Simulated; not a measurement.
# Nb2Cu4Se8K2, PBE: a self-consistent calculation at fixed positions

Program: an electronic-structure code (development build), plane waves with its own PAW datasets. The cell is a slab in vacuum. It was generated, and needn't be a real material.

## Input

Lengths are in Å, energies in eV and positions fractional. Keys for the starting density, mixing and convergence are left out.

```yaml
crystal:
  lattice:
    - [7.690233, 0.0, 0.0]
    - [0.001184, 5.698039, 0.0]
    - [0.0, 0.0, 25.19877586]
  atoms:
    - { symbol: Nb, position: [0.734436, 0.626596, 0.49954153] }
    - { symbol: Nb, position: [0.231, 0.64692, 0.34120217] }
    - { symbol: Cu, position: [0.984993, 0.636151, 0.42344274] }
    - { symbol: Cu, position: [0.523361, 0.615845, 0.41982414] }
    - { symbol: Se, position: [0.729698, 0.882416, 0.43553027] }
    - { symbol: Se, position: [0.251156, 0.857681, 0.41657302] }
    - { symbol: K, position: [0.735351, 0.370814, 0.66268203] }
    - { symbol: K, position: [0.237746, 0.871124, 0.55560101] }
    - { symbol: Se, position: [0.724359, 0.888845, 0.58897784] }
    - { symbol: Se, position: [0.251978, 0.406549, 0.63570203] }
    - { symbol: Cu, position: [0.755646, 0.154592, 0.50226004] }
    - { symbol: Cu, position: [0.232293, 0.104326, 0.34359888] }
    - { symbol: Se, position: [0.005365, 0.411077, 0.50006991] }
    - { symbol: Se, position: [0.951458, 0.401769, 0.33731797] }
    - { symbol: Se, position: [0.510256, 0.37638, 0.50003127] }
    - { symbol: Se, position: [0.505432, 0.419772, 0.34494654] }
kpoints:
  mp_grid: { grid: [3, 3, 1], shift: [0.5, 0.0, 0.0] }
magnetization:
  spin_polarized: false
scf:
  occupations: { method: fermi_dirac }
  lower_state_search: "off"
hamiltonian:
  pseudopotentials: { kind: paw }
  xc: pbe
efield:
  axis: 3
  dipole_correction: true
basis:
  ecutwfc: 420
```

## Result

- Free energy: -82437.3340 eV per cell, -5152.3334 eV per atom (its zero depends on the PAW datasets)
- Energy extrapolated to zero smearing: -82437.1442 eV per cell
- Valence electrons: 248
- k-points at the start of the run: 5
- Spin: not polarised

Electrons near each atom are the smooth valence density's integral over a sphere (radii in Å: Nb 1.40, Cu 1.40, Se 1.40, K 1.40). The spheres may overlap, only waves up to 11 Å⁻¹ are summed, and the values aren't ionic charges.

| Atom | Electrons |
|---|---|
| Nb 1 | 11.96 |
| Nb 2 | 11.48 |
| Cu 3 | 18.76 |
| Cu 4 | 19.05 |
| Se 5 | 15.61 |
| Se 6 | 15.38 |
| K 7 | 7.78 |
| K 8 | 7.80 |
| Se 9 | 14.92 |
| Se 10 | 14.72 |
| Cu 11 | 18.81 |
| Cu 12 | 18.37 |
| Se 13 | 15.18 |
| Se 14 | 14.92 |
| Se 15 | 15.37 |
| Se 16 | 15.13 |

Long-wave Fourier components of the smooth valence density, as its integral over the cell times exp(-iG·r), in electrons:

| h k l | d, Å | Re | Im |
|---|---|---|---|
| 0 0 1 | 25.199 | -197 | -54.0 |
| 0 0 2 | 12.599 | 83.7 | 69.5 |
| 0 0 3 | 8.400 | 8.97 | -43.2 |
| 1 0 0 | 7.690 | -2.33 | 9.45 |
| 1 0 1 | 7.355 | -17.1 | -23.5 |
| 1 0 -1 | 7.355 | 23.1 | -16.9 |
| 1 0 2 | 6.564 | 17.6 | 45.2 |
| 1 0 -2 | 6.564 | -24.6 | 40.0 |
| 0 0 4 | 6.300 | -29.3 | 7.29 |
| 0 1 0 | 5.698 | -42.3 | 4.90 |
| 1 0 3 | 5.672 | -1.29 | -54.6 |
| 1 0 -3 | 5.672 | 3.82 | -57.3 |
| 0 1 1 | 5.558 | 39.4 | 0.36 |
| 0 1 -1 | 5.558 | 18.8 | -22.3 |

This state isn't known to be the ground state.
